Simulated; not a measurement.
# N4Th4, PBEsol: a self-consistent calculation at fixed positions

Program: an electronic-structure code (development build), plane waves with its own PAW datasets. The cell is strained, with displaced atoms. It was generated, and needn't be a real material.

## Input

Lengths are in Å, energies in eV and positions fractional. Keys for the starting density, mixing and convergence are left out.

```yaml
crystal:
  lattice:
    - [-2.6467, -0.021675, 2.721343]
    - [2.67582, -5.16899, 2.793814]
    - [2.505306, 4.955125, 2.536598]
  atoms:
    - { symbol: "N", position: [0.020537, 0.969166, 0.982233] }
    - { symbol: "N", position: [0.05388, 0.453725, 0.499776] }
    - { symbol: "N", position: [0.540471, 0.981312, 0.495428] }
    - { symbol: "N", position: [0.487178, 0.522628, 0.016011] }
    - { symbol: Th, position: [0.979607, 0.25684, 0.74876] }
    - { symbol: Th, position: [0.044106, 0.71123, 0.195439] }
    - { symbol: Th, position: [0.536851, 0.266511, 0.264099] }
    - { symbol: Th, position: [0.431847, 0.78152, 0.733569] }
kpoints:
  mp_grid: { grid: [5, 3, 3], shift: [0.0, 0.0, 0.0] }
magnetization:
  spin_polarized: false
scf:
  occupations: { method: tetrahedron }
  lower_state_search: "off"
hamiltonian:
  pseudopotentials: { kind: paw }
  xc: pbesol
total_charge: -1
basis:
  ecutwfc: 420
```

## Result

- Free energy: -53732.9754 eV per cell, -6716.6219 eV per atom (its zero depends on the PAW datasets)
- Valence electrons: 69
- k-points at the start of the run: 23
- Spin: not polarised

Electrons near each atom are the smooth valence density's integral over a sphere (radii in Å: N 1.02, Th 1.40). The spheres may overlap, only waves up to 11 Å⁻¹ are summed, and the values aren't ionic charges.

| Atom | Electrons |
|---|---|
| N 1 | 4.88 |
| N 2 | 4.89 |
| N 3 | 4.81 |
| N 4 | 4.95 |
| Th 5 | 8.80 |
| Th 6 | 8.93 |
| Th 7 | 8.76 |
| Th 8 | 8.91 |

Long-wave Fourier components of the smooth valence density, as its integral over the cell times exp(-iG·r), in electrons:

| h k l | d, Å | Re | Im |
|---|---|---|---|
| 0 1 0 | 6.156 | -1.60 | 0.37 |
| 0 0 1 | 5.823 | 1.17 | 0.42 |
| 0 1 -1 | 5.055 | -0.52 | 0.12 |
| 1 0 0 | 3.795 | 0.30 | -3.13 |
| 0 1 1 | 3.711 | -1.01 | 7.27 |
| 1 1 0 | 3.273 | 3.11 | 0.60 |
| 1 0 1 | 3.202 | 3.50 | 0.65 |
| 1 -1 0 | 3.189 | -5.49 | 2.87 |
| 1 0 -1 | 3.157 | 1.09 | -2.23 |
| 0 2 -1 | 3.138 | 3.00 | -2.88 |
| 0 2 0 | 3.078 | -2.39 | 4.02 |
| 1 1 -1 | 3.050 | -1.57 | 0.88 |
| 1 -1 1 | 3.019 | -1.52 | -5.34 |
| 0 1 -2 | 3.003 | -3.10 | -0.51 |

This state isn't known to be the ground state.
